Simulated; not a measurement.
# PrRbAs2, PBE: a self-consistent calculation at fixed positions

Program: an electronic-structure code (development build), plane waves with its own PAW datasets. The cell is a known structure type with other elements put in, at an estimated volume. It was generated, and needn't be a real material.

## Input

Lengths are in Å, energies in eV and positions fractional. Keys for the starting density, mixing and convergence are left out.

```yaml
crystal:
  lattice:
    - [4.35584828, 0.0, 0.0]
    - [-2.17792414, 3.77227846, 0.0]
    - [-2.17792414, 1.25742582, 7.90803171]
  atoms:
    - { symbol: Pr, position: [0.0, 0.0, 0.0], spin: 2, spin_axis: [1.0, 0.0, 0.0] }
    - { symbol: Rb, position: [0.5, 0.5, 0.5] }
    - { symbol: As, position: [0.26396, 0.73604, 0.79188] }
    - { symbol: As, position: [0.73604, 0.26396, 0.20812] }
kpoints:
  mp_grid: { grid: [5, 5, 3], shift: [0.5, 0.5, 0.5] }
magnetization:
  noncollinear: true
  spin_orbit: false
  spin_spiral: { q: [0.5, 0.0, 0.0] }
scf:
  occupations: { method: fermi_dirac }
hamiltonian:
  pseudopotentials: { kind: paw }
  xc: pbe
basis:
  ecutwfc: 420
```

## Result

- Free energy: -19916.7314 eV per cell, -4979.1829 eV per atom (its zero depends on the PAW datasets)
- Energy extrapolated to zero smearing: -19916.6158 eV per cell
- Valence electrons: 52
- k-points at the start of the run: 38
- Spin: spinor wavefunctions

Electrons near each atom are the smooth valence density's integral over a sphere (radii in Å: Pr 1.40, Rb 1.40, As 1.40). The spheres may overlap, only waves up to 11 Å⁻¹ are summed, and the values aren't ionic charges. The spin moments are the program's own, under a smooth weight round each atom that overlaps its neighbours', so an atom can show some of a neighbour's spin and they needn't add up to the total. Each is in the spiral's frame at its atom.

| Atom | Electrons | Spin moment (x, y, z), μB |
|---|---|---|
| Pr 1 | 10.38 | 1.72, 0.00, 0.00 |
| Rb 2 | 7.49 | 0.00, 0.00, 0.00 |
| As 3 | 13.96 | 0.00, 0.00, 0.00 |
| As 4 | 13.96 | 0.00, 0.00, 0.00 |

Long-wave Fourier components of the smooth valence density, as its integral over the cell times exp(-iG·r), in electrons:

| h k l | d, Å | Re | Im |
|---|---|---|---|
| 0 0 1 | 7.908 | 10.8 | 0.00 |
| 0 0 2 | 3.954 | -7.21 | 0.00 |
| 0 1 0 | 3.725 | -0.12 | 0.00 |
| 1 0 0 | 3.725 | -0.12 | 0.00 |
| 1 -1 -1 | 3.725 | -0.12 | 0.00 |
| 0 1 1 | 3.595 | -10.1 | 0.00 |
| 1 0 -1 | 3.595 | -10.1 | 0.00 |
| 1 -1 0 | 3.595 | -10.1 | 0.00 |
| 0 1 -1 | 3.183 | 30.2 | 0.00 |
| 1 0 1 | 3.183 | 30.2 | 0.00 |
| 1 -1 -2 | 3.183 | 30.2 | 0.00 |
| 0 1 2 | 2.953 | -7.11 | 0.00 |
| 1 0 -2 | 2.953 | -7.11 | 0.00 |
| 1 -1 1 | 2.953 | -7.11 | 0.00 |

This state isn't known to be the ground state. An open f shell has many self-consistent states, and a run often ends in a higher one.
